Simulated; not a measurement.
# Cu2Bi4S8K2, PBE: a self-consistent calculation at fixed positions

Program: an electronic-structure code (development build), plane waves with its own PAW datasets. The cell is a slab in vacuum. It was generated, and needn't be a real material.

## Input

Lengths are in Å, energies in eV and positions fractional. Keys for the starting density, mixing and convergence are left out.

```yaml
crystal:
  lattice:
    - [13.947185, 0.0, 0.0]
    - [-0.125634, 4.044098, 0.0]
    - [0.0, 0.0, 23.30628015]
  atoms:
    - { symbol: Cu, position: [0.521017, 0.67641, 0.63315305] }
    - { symbol: Cu, position: [0.010668, 0.127998, 0.52182448] }
    - { symbol: Bi, position: [0.833235, 0.681628, 0.49503861] }
    - { symbol: Bi, position: [0.310566, 0.607973, 0.36933895] }
    - { symbol: S, position: [0.376788, 0.647897, 0.58437643] }
    - { symbol: S, position: [0.872175, 0.15567, 0.59221966] }
    - { symbol: S, position: [0.640921, 0.613196, 0.57203907] }
    - { symbol: S, position: [0.139646, 0.159536, 0.59007817] }
    - { symbol: Bi, position: [0.716144, 0.160879, 0.63529144] }
    - { symbol: Bi, position: [0.205408, 0.64164, 0.52972529] }
    - { symbol: S, position: [0.774557, 0.12547, 0.42585475] }
    - { symbol: S, position: [0.272838, 0.165187, 0.44084884] }
    - { symbol: K, position: [0.998244, 0.167211, 0.36470857] }
    - { symbol: K, position: [0.505613, 0.074736, 0.49968633] }
    - { symbol: S, position: [0.005511, 0.630106, 0.47687503] }
    - { symbol: S, position: [0.51187, 0.605626, 0.39434437] }
kpoints:
  mp_grid: { grid: [2, 5, 1], shift: [0.0, 0.5, 0.0] }
magnetization:
  spin_polarized: false
scf:
  occupations: { method: methfessel_paxton, width: 0.1153 }
  lower_state_search: "off"
hamiltonian:
  pseudopotentials: { kind: paw }
  xc: pbe
efield:
  axis: 3
  dipole_correction: true
basis:
  ecutwfc: 420
```

## Result

- Free energy: -73130.6683 eV per cell, -4570.6668 eV per atom (its zero depends on the PAW datasets)
- Energy extrapolated to zero smearing: -73130.6721 eV per cell
- Valence electrons: 164
- k-points at the start of the run: 6
- Spin: not polarised

Electrons near each atom are the smooth valence density's integral over a sphere (radii in Å: Cu 1.40, Bi 1.40, S 1.32, K 1.40). The spheres may overlap, only waves up to 11 Å⁻¹ are summed, and the values aren't ionic charges.

| Atom | Electrons |
|---|---|
| Cu 1 | 18.36 |
| Cu 2 | 18.65 |
| Bi 3 | 12.76 |
| Bi 4 | 12.71 |
| S 5 | 5.21 |
| S 6 | 5.31 |
| S 7 | 5.32 |
| S 8 | 5.26 |
| Bi 9 | 12.79 |
| Bi 10 | 12.67 |
| S 11 | 5.18 |
| S 12 | 5.26 |
| K 13 | 7.80 |
| K 14 | 7.84 |
| S 15 | 5.48 |
| S 16 | 5.00 |

Long-wave Fourier components of the smooth valence density, as its integral over the cell times exp(-iG·r), in electrons:

| h k l | d, Å | Re | Im |
|---|---|---|---|
| 0 0 1 | 23.306 | -137 | 15.3 |
| 1 0 0 | 13.941 | 2.60 | 1.25 |
| 1 0 1 | 11.964 | -26.8 | -11.9 |
| 1 0 -1 | 11.964 | 8.35 | 12.0 |
| 0 0 2 | 11.653 | 73.6 | -23.5 |
| 1 0 2 | 8.941 | 45.1 | 11.0 |
| 1 0 -2 | 8.941 | 3.40 | -16.3 |
| 0 0 3 | 7.769 | -11.8 | 22.1 |
| 2 0 0 | 6.970 | 10.4 | 2.82 |
| 1 0 3 | 6.786 | -44.0 | 1.49 |
| 1 0 -3 | 6.786 | -30.0 | 6.84 |
| 2 0 1 | 6.678 | 6.69 | 1.87 |
| 2 0 -1 | 6.678 | -25.1 | -7.83 |
| 2 0 2 | 5.982 | -15.9 | -4.54 |

This state isn't known to be the ground state.
